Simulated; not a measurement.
# Sn2Nb6, r2SCAN: a self-consistent calculation at fixed positions

Program: an electronic-structure code (development build), plane waves with its own PAW datasets. The cell is strained, with displaced atoms. It was generated, and needn't be a real material.

## Input

Lengths are in Å, energies in eV and positions fractional. Keys for the starting density, mixing and convergence are left out.

```yaml
crystal:
  lattice:
    - [5.273313, 0.002932, 0.001966]
    - [0.002932, 5.272658, 0.0059]
    - [0.001966, 0.0059, 5.273328]
  atoms:
    - { symbol: Sn, position: [0.990736, 0.020698, 0.999213] }
    - { symbol: Sn, position: [0.505508, 0.496157, 0.490238] }
    - { symbol: Nb, position: [0.259079, 0.985095, 0.490963] }
    - { symbol: Nb, position: [0.496805, 0.766618, 0.978969] }
    - { symbol: Nb, position: [0.75112, 0.001994, 0.493068] }
    - { symbol: Nb, position: [0.496528, 0.258577, 0.022612] }
    - { symbol: Nb, position: [0.994414, 0.492934, 0.759456] }
    - { symbol: Nb, position: [0.99459, 0.508574, 0.263968] }
kpoints:
  mp_grid: { grid: [4, 4, 4], shift: [0.0, 0.5, 0.5] }
magnetization:
  spin_polarized: false
scf:
  occupations: { method: fermi_dirac }
  lower_state_search: "off"
hamiltonian:
  pseudopotentials: { kind: paw }
  xc: r2scan
basis:
  ecutwfc: 500
```

## Result

- Free energy: -39460.7053 eV per cell, -4932.5882 eV per atom (its zero depends on the PAW datasets)
- Energy extrapolated to zero smearing: -39460.5656 eV per cell
- Valence electrons: 106
- k-points at the start of the run: 32
- Spin: not polarised

Electrons near each atom are the smooth valence density's integral over a sphere (radii in Å: Sn 1.40, Nb 1.40). The spheres may overlap, only waves up to 11 Å⁻¹ are summed, and the values aren't ionic charges.

| Atom | Electrons |
|---|---|
| Sn 1 | 12.64 |
| Sn 2 | 12.65 |
| Nb 3 | 11.45 |
| Nb 4 | 11.44 |
| Nb 5 | 11.47 |
| Nb 6 | 11.48 |
| Nb 7 | 11.45 |
| Nb 8 | 11.47 |

Long-wave Fourier components of the smooth valence density, as its integral over the cell times exp(-iG·r), in electrons:

| h k l | d, Å | Re | Im |
|---|---|---|---|
| 0 0 1 | 5.273 | -0.45 | -1.78 |
| 1 0 0 | 5.273 | -0.54 | 1.37 |
| 0 1 0 | 5.273 | 0.41 | -0.87 |
| 0 1 1 | 3.733 | 1.66 | -1.85 |
| 1 1 0 | 3.731 | 2.50 | -1.27 |
| 1 0 1 | 3.730 | 2.68 | 0.62 |
| 1 0 -1 | 3.727 | 2.90 | -0.92 |
| 1 -1 0 | 3.727 | 0.57 | 0.63 |
| 0 1 -1 | 3.724 | 4.57 | -1.75 |
| 1 1 1 | 3.049 | 1.95 | -1.15 |
| 1 -1 -1 | 3.045 | 3.53 | 2.63 |
| 1 1 -1 | 3.042 | -3.06 | 0.03 |
| 1 -1 1 | 3.042 | -1.87 | 1.37 |
| 0 0 2 | 2.637 | 25.7 | 3.69 |

This state isn't known to be the ground state.
